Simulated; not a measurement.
# NiO2H2, PBE: a self-consistent calculation at fixed positions

Program: an electronic-structure code (development build), plane waves with its own PAW datasets. The cell matches entry 1548811 of the Crystallography Open Database, at 1.038 times its volume per atom.

## Input

Lengths are in Å, energies in eV and positions fractional. Keys for the starting density, mixing and convergence are left out.

```yaml
crystal:
  lattice:
    - [3.1654, 0.0, 0.0]
    - [-1.5827, 2.741319, 0.0]
    - [0.0, 0.0, 4.66286]
  atoms:
    - { symbol: Ni, position: [0.0, 0.0, 0.0] }
    - { symbol: O, position: [0.3333, 0.6667, 0.2153] }
    - { symbol: O, position: [0.6667, 0.3333, 0.7847] }
    - { symbol: H, position: [0.3333, 0.6667, 0.4537] }
    - { symbol: H, position: [0.6667, 0.3333, 0.5463] }
kpoints:
  mp_grid: { grid: [7, 7, 4], shift: [0.0, 0.0, 0.0] }
magnetization:
  spin_polarized: false
scf:
  occupations: { method: fermi_dirac }
  lower_state_search: "off"
hamiltonian:
  pseudopotentials: { kind: paw }
  xc: pbe
basis:
  ecutwfc: 420
```

## Result

- Free energy: -7004.2598 eV per cell, -1400.8520 eV per atom (its zero depends on the PAW datasets)
- Energy extrapolated to zero smearing: -7004.1951 eV per cell
- Valence electrons: 32
- k-points at the start of the run: 60
- Spin: not polarised

Electrons near each atom are the smooth valence density's integral over a sphere (radii in Å: Ni 1.38, O 0.95, H 0.66). The spheres may overlap, only waves up to 11 Å⁻¹ are summed, and the values aren't ionic charges.

| Atom | Electrons |
|---|---|
| Ni 1 | 17.65 |
| O 2 | 5.69 |
| O 3 | 5.69 |
| H 4 | 0.76 |
| H 5 | 0.76 |

Long-wave Fourier components of the smooth valence density, as its integral over the cell times exp(-iG·r), in electrons:

| h k l | d, Å | Re | Im |
|---|---|---|---|
| 0 0 1 | 4.663 | 16.7 | 0.00 |
| 0 1 0 | 2.741 | 8.34 | 0.00 |
| 1 0 0 | 2.741 | 8.34 | 0.00 |
| 1 -1 0 | 2.741 | 8.33 | 0.00 |
| 0 1 1 | 2.363 | 17.8 | 0.00 |
| 0 1 -1 | 2.363 | 5.09 | 0.00 |
| 1 0 1 | 2.363 | 5.09 | 0.00 |
| 1 0 -1 | 2.363 | 17.8 | 0.00 |
| 1 -1 1 | 2.363 | 17.8 | 0.00 |
| 1 -1 -1 | 2.363 | 5.09 | 0.00 |
| 0 0 2 | 2.331 | 5.76 | 0.00 |
| 0 1 2 | 1.776 | 13.0 | 0.00 |
| 0 1 -2 | 1.776 | 10.0 | 0.00 |
| 1 0 2 | 1.776 | 10.0 | 0.00 |

This state isn't known to be the ground state.
